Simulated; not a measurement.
# Cu3NbS4, PBE: a self-consistent calculation at fixed positions

Program: an electronic-structure code (development build), plane waves with its own PAW datasets. The cell is disordered. It was generated, and needn't be a real material.

## Input

Lengths are in Å, energies in eV and positions fractional. Keys for the starting density, mixing and convergence are left out.

```yaml
crystal:
  lattice:
    - [4.679526, 0.958547, 0.098069]
    - [0.186041, 5.71463, 0.259433]
    - [0.558319, -0.166811, 6.702049]
  atoms:
    - { symbol: Cu, position: [0.457186, 0.085121, 0.428615] }
    - { symbol: Cu, position: [0.969139, 0.203626, 0.178129] }
    - { symbol: Cu, position: [0.856612, 0.505916, 0.822433] }
    - { symbol: Nb, position: [0.550021, 0.05802, 0.889846] }
    - { symbol: S, position: [0.277473, 0.545498, 0.061086] }
    - { symbol: S, position: [0.08878, 0.783666, 0.388561] }
    - { symbol: S, position: [0.386234, 0.508427, 0.62957] }
    - { symbol: S, position: [0.689319, 0.681311, 0.204371] }
kpoints:
  mp_grid: { grid: [4, 3, 3], shift: [0.5, 0.0, 0.5] }
magnetization:
  spin_polarized: false
scf:
  occupations: { method: fermi_dirac }
  lower_state_search: "off"
hamiltonian:
  pseudopotentials: { kind: paw }
  xc: pbe
basis:
  ecutwfc: 420
```

## Result

- Free energy: -28028.5639 eV per cell, -3503.5705 eV per atom (its zero depends on the PAW datasets)
- Energy extrapolated to zero smearing: -28028.4184 eV per cell
- Valence electrons: 94
- k-points at the start of the run: 18
- Spin: not polarised

Electrons near each atom are the smooth valence density's integral over a sphere (radii in Å: Cu 1.40, Nb 1.40, S 1.32). The spheres may overlap, only waves up to 11 Å⁻¹ are summed, and the values aren't ionic charges.

| Atom | Electrons |
|---|---|
| Cu 1 | 18.02 |
| Cu 2 | 18.07 |
| Cu 3 | 18.06 |
| Nb 4 | 10.79 |
| S 5 | 5.03 |
| S 6 | 5.03 |
| S 7 | 5.02 |
| S 8 | 5.06 |

Long-wave Fourier components of the smooth valence density, as the integral over the cell of the density times exp(-iG·r), in electrons:

| h k l | d, Å | Re | Im |
|---|---|---|---|
| 0 0 1 | 6.696 | 6.84 | -7.02 |
| 0 1 0 | 5.566 | 2.07 | -18.2 |
| 1 0 0 | 4.625 | -0.20 | 9.63 |
| 0 1 1 | 4.281 | -23.4 | -22.9 |
| 0 1 -1 | 4.279 | -3.21 | 17.6 |
| 1 1 0 | 4.049 | -20.6 | -11.3 |
| 1 0 1 | 3.985 | 7.95 | 7.37 |
| 1 0 -1 | 3.649 | 26.9 | 18.7 |
| 1 1 1 | 3.599 | 0.41 | -23.2 |
| 0 0 2 | 3.348 | -7.71 | 15.3 |
| 1 1 -1 | 3.345 | 8.98 | -1.33 |
| 1 -1 0 | 3.210 | -21.2 | -6.40 |
| 1 -1 1 | 2.971 | 17.8 | 3.88 |
| 0 1 2 | 2.870 | 10.7 | 7.95 |

This state isn't known to be the ground state.
